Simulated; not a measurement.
# I4F4O8, PBE: a self-consistent calculation at fixed positions

Program: an electronic-structure code (development build), plane waves with its own PAW datasets. The cell is strained, with displaced atoms. It was generated, and needn't be a real material.

## Input

Lengths are in Å, energies in eV and positions fractional. Keys for the starting density, mixing and convergence are left out.

```yaml
crystal:
  lattice:
    - [5.215588, 0.092482, 0.106253]
    - [0.096306, 5.861254, 0.047232]
    - [0.150145, 0.064092, 7.622256]
  atoms:
    - { symbol: I, position: [0.226729, 0.591276, 0.166681] }
    - { symbol: I, position: [0.283492, 0.398606, 0.663902] }
    - { symbol: I, position: [0.71204, 0.900246, 0.839671] }
    - { symbol: I, position: [0.80712, 0.092315, 0.333152] }
    - { symbol: F, position: [0.37591, 0.318469, 0.084191] }
    - { symbol: F, position: [0.126148, 0.687728, 0.583731] }
    - { symbol: F, position: [0.881095, 0.179828, 0.917338] }
    - { symbol: F, position: [0.624456, 0.827536, 0.416377] }
    - { symbol: O, position: [0.932058, 0.42979, 0.245774] }
    - { symbol: O, position: [0.567086, 0.548882, 0.735977] }
    - { symbol: O, position: [0.433824, 0.051823, 0.763174] }
    - { symbol: O, position: [0.058978, 0.95653, 0.258989] }
    - { symbol: O, position: [0.100746, 0.664044, 0.948567] }
    - { symbol: O, position: [0.396189, 0.335832, 0.45633] }
    - { symbol: O, position: [0.607955, 0.834883, 0.04726] }
    - { symbol: O, position: [0.902565, 0.157421, 0.545968] }
kpoints:
  mp_grid: { grid: [4, 3, 3], shift: [0.0, 0.0, 0.5] }
magnetization:
  spin_polarized: false
scf:
  occupations: { method: fermi_dirac }
  lower_state_search: "off"
hamiltonian:
  pseudopotentials: { kind: paw }
  xc: pbe
basis:
  ecutwfc: 420
```

## Result

- Free energy: -37801.6776 eV per cell, -2362.6049 eV per atom (its zero depends on the PAW datasets)
- Energy extrapolated to zero smearing: -37801.6776 eV per cell
- Valence electrons: 144
- k-points at the start of the run: 19
- Spin: not polarised

Electrons near each atom are the smooth valence density's integral over a sphere (radii in Å: I 1.40, F 0.96, O 0.95). The spheres may overlap, only waves up to 11 Å⁻¹ are summed, and the values aren't ionic charges.

| Atom | Electrons |
|---|---|
| I 1 | 15.55 |
| I 2 | 15.91 |
| I 3 | 16.04 |
| I 4 | 16.65 |
| F 5 | 6.74 |
| F 6 | 6.70 |
| F 7 | 6.68 |
| F 8 | 6.72 |
| O 9 | 5.68 |
| O 10 | 5.68 |
| O 11 | 5.77 |
| O 12 | 6.02 |
| O 13 | 5.67 |
| O 14 | 5.83 |
| O 15 | 5.85 |
| O 16 | 5.77 |

Long-wave Fourier components of the smooth valence density, as the integral over the cell of the density times exp(-iG·r), in electrons:

| h k l | d, Å | Re | Im |
|---|---|---|---|
| 0 0 1 | 7.617 | -0.07 | -0.24 |
| 0 1 0 | 5.858 | 1.16 | -1.09 |
| 1 0 0 | 5.210 | 1.19 | -0.56 |
| 0 1 1 | 4.679 | -0.94 | 11.7 |
| 0 1 -1 | 4.609 | 0.90 | 12.7 |
| 1 0 1 | 4.382 | -1.12 | -14.7 |
| 1 0 -1 | 4.223 | -1.67 | 16.2 |
| 1 1 0 | 3.960 | 1.11 | 41.4 |
| 1 -1 0 | 3.830 | 3.72 | 44.7 |
| 0 0 2 | 3.808 | -13.2 | 0.54 |
| 1 1 1 | 3.573 | -8.10 | -14.8 |
| 1 1 -1 | 3.457 | -6.43 | 15.0 |
| 1 -1 1 | 3.448 | -4.03 | 11.3 |
| 1 -1 -1 | 3.396 | -9.52 | -10.4 |

This state isn't known to be the ground state.
